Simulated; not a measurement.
# Ag2Be4, r2SCAN: a self-consistent calculation at fixed positions

Program: an electronic-structure code (development build), plane waves with its own PAW datasets. The cell is strained, with displaced atoms. It was generated, and needn't be a real material.

## Input

Lengths are in Å, energies in eV and positions fractional. Keys for the starting density, mixing and convergence are left out.

```yaml
crystal:
  lattice:
    - [-0.006227, 3.217389, 3.270201]
    - [3.185781, 0.024151, 3.239824]
    - [3.188236, 3.189467, 0.021696]
  atoms:
    - { symbol: Ag, position: [0.014646, 0.020117, 0.002999] }
    - { symbol: Ag, position: [0.273932, 0.24136, 0.23649] }
    - { symbol: Be, position: [0.618296, 0.613095, 0.652667] }
    - { symbol: Be, position: [0.148216, 0.656036, 0.593669] }
    - { symbol: Be, position: [0.659699, 0.59687, 0.114027] }
    - { symbol: Be, position: [0.606996, 0.156424, 0.609576] }
kpoints:
  mp_grid: { grid: [5, 5, 5], shift: [0.5, 0.0, 0.5] }
magnetization:
  spin_polarized: false
scf:
  occupations: { method: fermi_dirac }
  lower_state_search: "off"
hamiltonian:
  pseudopotentials: { kind: paw }
  xc: r2scan
basis:
  ecutwfc: 500
```

## Result

- Free energy: -15580.7648 eV per cell, -2596.7941 eV per atom (its zero depends on the PAW datasets)
- Energy extrapolated to zero smearing: -15580.7472 eV per cell
- Valence electrons: 46
- k-points at the start of the run: 63
- Spin: not polarised

Electrons near each atom are the smooth valence density's integral over a sphere (radii in Å: Ag 1.40, Be 1.31). The spheres may overlap, only waves up to 11 Å⁻¹ are summed, and the values aren't ionic charges.

| Atom | Electrons |
|---|---|
| Ag 1 | 18.34 |
| Ag 2 | 18.33 |
| Be 3 | 2.08 |
| Be 4 | 2.08 |
| Be 5 | 2.12 |
| Be 6 | 2.11 |

Long-wave Fourier components of the smooth valence density, as its integral over the cell times exp(-iG·r), in electrons:

| h k l | d, Å | Re | Im |
|---|---|---|---|
| 1 0 0 | 3.729 | 10.8 | -14.3 |
| 1 1 1 | 3.720 | 12.8 | 9.72 |
| 0 0 1 | 3.686 | 14.2 | -13.3 |
| 0 1 0 | 3.683 | 13.5 | -15.0 |
| 1 1 0 | 3.244 | 0.14 | -1.66 |
| 1 0 1 | 3.191 | 0.09 | -0.58 |
| 0 1 1 | 3.190 | -0.18 | -3.76 |
| 2 1 1 | 2.293 | 19.2 | -4.72 |
| 1 0 -1 | 2.278 | 19.4 | -2.84 |
| 1 2 1 | 2.272 | 18.9 | -3.02 |
| 1 -1 0 | 2.257 | 19.2 | -1.77 |
| 0 1 -1 | 2.257 | 19.4 | -1.31 |
| 1 1 2 | 2.255 | 19.1 | -1.69 |
| 2 1 0 | 1.961 | 9.63 | 5.36 |

This state isn't known to be the ground state.
